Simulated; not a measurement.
# P3Hf3Ca3, PBEsol: a self-consistent calculation at fixed positions

Program: an electronic-structure code (development build), plane waves with its own PAW datasets. The cell is a known structure type with other elements put in, at an estimated volume. It was generated, and needn't be a real material.

## Input

Lengths are in Å, energies in eV and positions fractional. Keys for the starting density, mixing and convergence are left out.

```yaml
crystal:
  lattice:
    - [7.094126, 0.0, 0.0]
    - [-3.547063, 6.143695, 0.0]
    - [0.0, 0.0, 4.203106]
  atoms:
    - { symbol: P, position: [0.3333, 0.6667, 0.0] }
    - { symbol: P, position: [0.6667, 0.3333, 0.0] }
    - { symbol: Hf, position: [0.2505, 0.0, 0.0] }
    - { symbol: Hf, position: [0.7495, 0.7495, 0.0] }
    - { symbol: Hf, position: [0.0, 0.2505, 0.0] }
    - { symbol: Ca, position: [0.5871, 0.0, 0.5] }
    - { symbol: Ca, position: [0.4129, 0.4129, 0.5] }
    - { symbol: Ca, position: [0.0, 0.5871, 0.5] }
    - { symbol: P, position: [0.0, 0.0, 0.5] }
kpoints:
  mp_grid: { grid: [3, 3, 4], shift: [0.0, 0.0, 0.0] }
magnetization:
  spin_polarized: false
scf:
  occupations: { method: fermi_dirac }
  lower_state_search: "off"
hamiltonian:
  pseudopotentials: { kind: paw }
  xc: pbesol
basis:
  ecutwfc: 420
```

## Result

- Free energy: -54401.6089 eV per cell, -6044.6232 eV per atom (its zero depends on the PAW datasets)
- Energy extrapolated to zero smearing: -54401.4704 eV per cell
- Valence electrons: 123
- k-points at the start of the run: 12
- Spin: not polarised

Electrons near each atom are the smooth valence density's integral over a sphere (radii in Å: P 1.39, Hf 1.40, Ca 1.40). The spheres may overlap, only waves up to 11 Å⁻¹ are summed, and the values aren't ionic charges.

| Atom | Electrons |
|---|---|
| P 1 | 4.62 |
| P 2 | 4.62 |
| Hf 3 | 24.05 |
| Hf 4 | 24.05 |
| Hf 5 | 24.05 |
| Ca 6 | 8.65 |
| Ca 7 | 8.65 |
| Ca 8 | 8.65 |
| P 9 | 4.69 |

Long-wave Fourier components of the smooth valence density, as its integral over the cell times exp(-iG·r), in electrons:

| h k l | d, Å | Re | Im |
|---|---|---|---|
| 0 1 0 | 6.144 | 17.2 | 0.00 |
| 1 0 0 | 6.144 | 17.2 | 0.00 |
| 1 -1 0 | 6.144 | 17.2 | 0.00 |
| 0 0 1 | 4.203 | 43.9 | 0.00 |
| 1 1 0 | 3.547 | -20.0 | -26.0 |
| 1 -2 0 | 3.547 | -20.0 | -26.0 |
| 2 -1 0 | 3.547 | -20.0 | 26.0 |
| 0 1 1 | 3.469 | 18.6 | 0.00 |
| 0 1 -1 | 3.469 | 18.6 | 0.00 |
| 1 0 1 | 3.469 | 18.6 | 0.00 |
| 1 0 -1 | 3.469 | 18.6 | 0.00 |
| 1 -1 1 | 3.469 | 18.6 | 0.00 |
| 1 -1 -1 | 3.469 | 18.6 | 0.00 |
| 0 2 0 | 3.072 | -6.68 | 0.00 |

This state isn't known to be the ground state.
